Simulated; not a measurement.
# GaCa2N2, PBE: a self-consistent calculation at fixed positions

Program: an electronic-structure code (development build), plane waves with its own PAW datasets. The cell is a known structure type with other elements put in, at an estimated volume. It was generated, and needn't be a real material.

## Input

Lengths are in Å, energies in eV and positions fractional. Keys for the starting density, mixing and convergence are left out.

```yaml
crystal:
  lattice:
    - [0.0, 3.717247, 0.0]
    - [3.717247, 0.0, 0.0]
    - [1.858624, 1.858624, -6.345084]
  atoms:
    - { symbol: Ga, position: [0.0, 0.0, 0.0] }
    - { symbol: Ca, position: [0.34681, 0.34681, 0.30638] }
    - { symbol: Ca, position: [0.65319, 0.65319, 0.69362] }
    - { symbol: "N", position: [0.14331, 0.14331, 0.71338] }
    - { symbol: "N", position: [0.85669, 0.85669, 0.28662] }
kpoints:
  mp_grid: { grid: [5, 5, 3], shift: [0.5, 0.5, 0.5] }
magnetization:
  spin_polarized: false
scf:
  occupations: { method: fermi_dirac }
  lower_state_search: "off"
hamiltonian:
  pseudopotentials: { kind: paw }
  xc: pbe
basis:
  ecutwfc: 420
```

## Result

- Free energy: -8187.9352 eV per cell, -1637.5870 eV per atom (its zero depends on the PAW datasets)
- Energy extrapolated to zero smearing: -8187.8917 eV per cell
- Valence electrons: 43
- k-points at the start of the run: 24
- Spin: not polarised

Electrons near each atom are the smooth valence density's integral over a sphere (radii in Å: Ga 1.40, Ca 1.40, N 1.02). The spheres may overlap, only waves up to 11 Å⁻¹ are summed, and the values aren't ionic charges.

| Atom | Electrons |
|---|---|
| Ga 1 | 12.77 |
| Ca 2 | 8.47 |
| Ca 3 | 8.47 |
| N 4 | 4.78 |
| N 5 | 4.78 |

Long-wave Fourier components of the smooth valence density, as its integral over the cell times exp(-iG·r), in electrons:

| h k l | d, Å | Re | Im |
|---|---|---|---|
| 0 0 1 | 6.345 | 3.70 | 0.00 |
| 0 1 0 | 3.567 | 7.40 | 0.00 |
| 0 1 1 | 3.567 | 7.40 | 0.00 |
| 1 0 0 | 3.567 | 7.40 | 0.00 |
| 1 0 1 | 3.567 | 7.40 | 0.00 |
| 0 0 2 | 3.172 | -6.37 | 0.00 |
| 0 1 -1 | 2.792 | 13.0 | 0.00 |
| 0 1 2 | 2.792 | 13.0 | 0.00 |
| 1 0 2 | 2.792 | 13.0 | 0.00 |
| 1 0 -1 | 2.792 | 13.0 | 0.00 |
| 1 -1 0 | 2.628 | 24.4 | 0.00 |
| 1 1 1 | 2.628 | 24.4 | 0.00 |
| 1 1 0 | 2.428 | 3.46 | 0.00 |
| 1 1 2 | 2.428 | 3.46 | 0.00 |

This state isn't known to be the ground state.
